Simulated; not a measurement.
# DyRu2Si2, LDA: a self-consistent calculation at fixed positions

Program: an electronic-structure code (development build), plane waves with its own PAW datasets. The cell is strained, with displaced atoms. It was generated, and needn't be a real material.

## Input

Lengths are in Å, energies in eV and positions fractional. Keys for the starting density, mixing and convergence are left out.

```yaml
crystal:
  lattice:
    - [-0.073895, 3.966195, -0.021671]
    - [4.016096, -0.073895, -0.007057]
    - [1.979129, 1.970806, -4.629346]
  atoms:
    - { symbol: Dy, position: [0.991102, 0.008727, 0.008333] }
    - { symbol: Ru, position: [0.751622, 0.266326, 0.510965] }
    - { symbol: Ru, position: [0.235764, 0.769012, 0.48944] }
    - { symbol: Si, position: [0.344773, 0.333226, 0.295514] }
    - { symbol: Si, position: [0.654549, 0.657338, 0.71254] }
kpoints:
  mp_grid: { grid: [5, 5, 4], shift: [0.0, 0.0, 0.0] }
magnetization:
  spin_polarized: false
scf:
  occupations: { method: tetrahedron }
  lower_state_search: "off"
hamiltonian:
  pseudopotentials: { kind: paw }
  xc: lda
basis:
  ecutwfc: 420
```

## Result

- Free energy: -23123.5455 eV per cell, -4624.7091 eV per atom (its zero depends on the PAW datasets)
- Valence electrons: 60
- k-points at the start of the run: 51
- Spin: not polarised

Electrons near each atom are the smooth valence density's integral over a sphere (radii in Å: Dy 1.40, Ru 1.40, Si 1.40). The spheres may overlap, only waves up to 11 Å⁻¹ are summed, and the values aren't ionic charges.

| Atom | Electrons |
|---|---|
| Dy 1 | 18.05 |
| Ru 2 | 16.02 |
| Ru 3 | 16.07 |
| Si 4 | 4.82 |
| Si 5 | 4.70 |

Long-wave Fourier components of the smooth valence density, as its integral over the cell times exp(-iG·r), in electrons:

| h k l | d, Å | Re | Im |
|---|---|---|---|
| 0 0 1 | 4.615 | -10.9 | -0.78 |
| 0 1 1 | 3.686 | 13.3 | -1.72 |
| 0 1 0 | 3.676 | 12.8 | -0.88 |
| 1 0 1 | 3.657 | 9.43 | 0.00 |
| 1 0 0 | 3.628 | 13.5 | 0.84 |
| 1 -1 0 | 2.874 | -4.27 | -1.56 |
| 1 1 1 | 2.770 | -4.19 | 0.72 |
| 0 1 2 | 2.446 | 9.62 | -1.48 |
| 1 -1 1 | 2.445 | 25.6 | 2.98 |
| 1 0 2 | 2.443 | 14.6 | -0.47 |
| 0 1 -1 | 2.437 | 10.5 | 0.16 |
| 1 -1 -1 | 2.434 | 25.5 | 4.10 |
| 1 0 -1 | 2.418 | 11.8 | 1.18 |
| 1 1 2 | 2.386 | 25.0 | -2.18 |

This state isn't known to be the ground state.
